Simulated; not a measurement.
# Tm2Ti2As2O2, PBE +U: a self-consistent calculation at fixed positions

Program: an electronic-structure code (development build), plane waves with its own PAW datasets. The cell is a known structure type with other elements put in, at an estimated volume. It was generated, and needn't be a real material.

## Input

Lengths are in Å, energies in eV and positions fractional. Keys for the starting density, mixing and convergence are left out.

```yaml
crystal:
  lattice:
    - [3.9553064, 0.0, 0.0]
    - [0.0, 3.9553064, 0.0]
    - [0.0, 0.0, 8.79530022]
  atoms:
    - { symbol: Tm, position: [0.25, 0.25, 0.1365] }
    - { symbol: Tm, position: [0.75, 0.75, 0.8635] }
    - { symbol: Ti, position: [0.75, 0.25, 0.5] }
    - { symbol: Ti, position: [0.25, 0.75, 0.5] }
    - { symbol: As, position: [0.25, 0.25, 0.6625] }
    - { symbol: As, position: [0.75, 0.75, 0.3375] }
    - { symbol: O, position: [0.75, 0.25, 0.0] }
    - { symbol: O, position: [0.25, 0.75, 0.0] }
kpoints:
  mp_grid: { grid: [5, 5, 2], shift: [0.5, 0.5, 0.5] }
magnetization:
  spin_polarized: true
scf:
  occupations: { method: fermi_dirac }
hamiltonian:
  pseudopotentials: { kind: paw }
  xc: pbe
  hubbard:
    projectors: all-electron-ortho-atomic
    sites:
      - { species: Ti, l: d, u_eff: 4.41 }
      - { species: Tm, l: f, u_eff: 2.25 }
basis:
  ecutwfc: 420
```

## Result

- Free energy: -41669.5808 eV per cell, -5208.6976 eV per atom (its zero depends on the PAW datasets)
- Energy extrapolated to zero smearing: -41669.4985 eV per cell
- Valence electrons: 112
- k-points at the start of the run: 25 (the crystal's symmetry wasn't imposed)
- Spin: collinear
- Total spin moment of the cell: about 3.3 μB

Electrons near each atom are the smooth valence density's integral over a sphere (radii in Å: Tm 1.40, Ti 1.40, As 1.40, O 0.95). The spheres may overlap, only waves up to 11 Å⁻¹ are summed, and the values aren't ionic charges. The spin moments are the program's own, from other spheres that don't overlap.

| Atom | Electrons | Spin moment, μB |
|---|---|---|
| Tm 1 | 20.81 | 1.69 |
| Tm 2 | 20.81 | 1.69 |
| Ti 3 | 11.31 | -0.77 |
| Ti 4 | 11.30 | 0.64 |
| As 5 | 14.55 | 0.00 |
| As 6 | 14.55 | 0.00 |
| O 7 | 5.67 | 0.02 |
| O 8 | 5.67 | 0.02 |

Long-wave Fourier components of the smooth valence density, as its integral over the cell times exp(-iG·r), in electrons:

| h k l | d, Å | Re | Im |
|---|---|---|---|
| 0 0 1 | 8.795 | 2.95 | 0.00 |
| 0 0 2 | 4.398 | 12.9 | 0.00 |
| 0 1 1 | 3.607 | -6.84 | 0.01 |
| 0 1 -1 | 3.607 | 6.84 | 0.01 |
| 1 0 1 | 3.607 | -6.84 | -0.01 |
| 1 0 -1 | 3.607 | 6.84 | -0.01 |
| 0 1 2 | 2.941 | -48.5 | -0.01 |
| 0 1 -2 | 2.941 | 48.5 | -0.01 |
| 1 0 2 | 2.941 | -48.5 | 0.01 |
| 1 0 -2 | 2.941 | 48.5 | 0.01 |
| 0 0 3 | 2.932 | -11.7 | 0.00 |
| 1 1 0 | 2.797 | -27.0 | 0.00 |
| 1 -1 0 | 2.797 | 27.0 | 0.01 |
| 1 1 1 | 2.665 | -14.1 | 0.00 |

This state isn't known to be the ground state. An open f shell has many self-consistent states, and a run often ends in a higher one.
